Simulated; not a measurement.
# S2O8Au4, r2SCAN: a self-consistent calculation at fixed positions

Program: an electronic-structure code (development build), plane waves with its own PAW datasets. The cell is a known structure type with other elements put in, then strained and with its atoms displaced. It was generated, and needn't be a real material.

## Input

Lengths are in Å, energies in eV and positions fractional. Keys for the starting density, mixing and convergence are left out.

```yaml
crystal:
  lattice:
    - [-5.861886, -0.021284, -0.079961]
    - [3.001466, 0.001375, 5.133571]
    - [2.9542, 6.197145, 0.028499]
  atoms:
    - { symbol: S, position: [0.134516, 0.253735, 0.253054] }
    - { symbol: S, position: [0.868597, 0.743496, 0.751783] }
    - { symbol: O, position: [0.298729, 0.423057, 0.119601] }
    - { symbol: O, position: [0.149453, 0.433666, 0.395937] }
    - { symbol: O, position: [0.253711, 0.082243, 0.391135] }
    - { symbol: O, position: [0.834866, 0.085859, 0.114319] }
    - { symbol: O, position: [0.708352, 0.570578, 0.877418] }
    - { symbol: O, position: [0.867687, 0.579459, 0.607158] }
    - { symbol: O, position: [0.740376, 0.938669, 0.597781] }
    - { symbol: O, position: [0.171409, 0.916714, 0.889111] }
    - { symbol: Au, position: [0.465252, 0.896466, 0.25805] }
    - { symbol: Au, position: [0.812158, 0.617782, 0.26871] }
    - { symbol: Au, position: [0.563608, 0.109772, 0.754126] }
    - { symbol: Au, position: [0.175458, 0.37572, 0.75476] }
kpoints:
  mp_grid: { grid: [4, 4, 3], shift: [0.0, 0.0, 0.5] }
magnetization:
  spin_polarized: false
scf:
  occupations: { method: fermi_dirac }
  lower_state_search: "off"
hamiltonian:
  pseudopotentials: { kind: paw }
  xc: r2scan
basis:
  ecutwfc: 500
```

## Result

- Free energy: -58999.2676 eV per cell, -4214.2334 eV per atom (its zero depends on the PAW datasets)
- Energy extrapolated to zero smearing: -58999.2550 eV per cell
- Valence electrons: 136
- k-points at the start of the run: 26
- Spin: not polarised

Electrons near each atom are the smooth valence density's integral over a sphere (radii in Å: S 1.32, O 0.95, Au 1.40). The spheres may overlap, only waves up to 11 Å⁻¹ are summed, and the values aren't ionic charges.

| Atom | Electrons |
|---|---|
| S 1 | 10.00 |
| S 2 | 9.54 |
| O 3 | 5.98 |
| O 4 | 5.84 |
| O 5 | 5.96 |
| O 6 | 5.97 |
| O 7 | 6.02 |
| O 8 | 5.89 |
| O 9 | 5.76 |
| O 10 | 5.93 |
| Au 11 | 17.67 |
| Au 12 | 17.66 |
| Au 13 | 17.64 |
| Au 14 | 17.64 |

Long-wave Fourier components of the smooth valence density, as its integral over the cell times exp(-iG·r), in electrons:

| h k l | d, Å | Re | Im |
|---|---|---|---|
| 0 0 1 | 6.186 | -3.07 | -0.15 |
| 0 1 0 | 5.092 | 1.27 | -1.49 |
| 1 -1 -1 | 4.755 | 3.42 | 3.19 |
| 1 -1 0 | 4.739 | -4.29 | 2.25 |
| 1 0 -1 | 4.665 | -3.51 | -3.89 |
| 1 0 0 | 4.638 | -2.63 | 2.65 |
| 0 1 -1 | 3.939 | -18.0 | -1.79 |
| 0 1 1 | 3.924 | 19.3 | -2.31 |
| 1 -1 -2 | 3.224 | -4.54 | -1.34 |
| 1 -1 1 | 3.210 | 2.91 | -1.35 |
| 1 0 -2 | 3.200 | -1.05 | -1.71 |
| 1 0 1 | 3.174 | -2.27 | 0.43 |
| 0 0 2 | 3.093 | -46.5 | 5.73 |
| 2 -1 -1 | 2.930 | 2.18 | 0.63 |

This state isn't known to be the ground state.
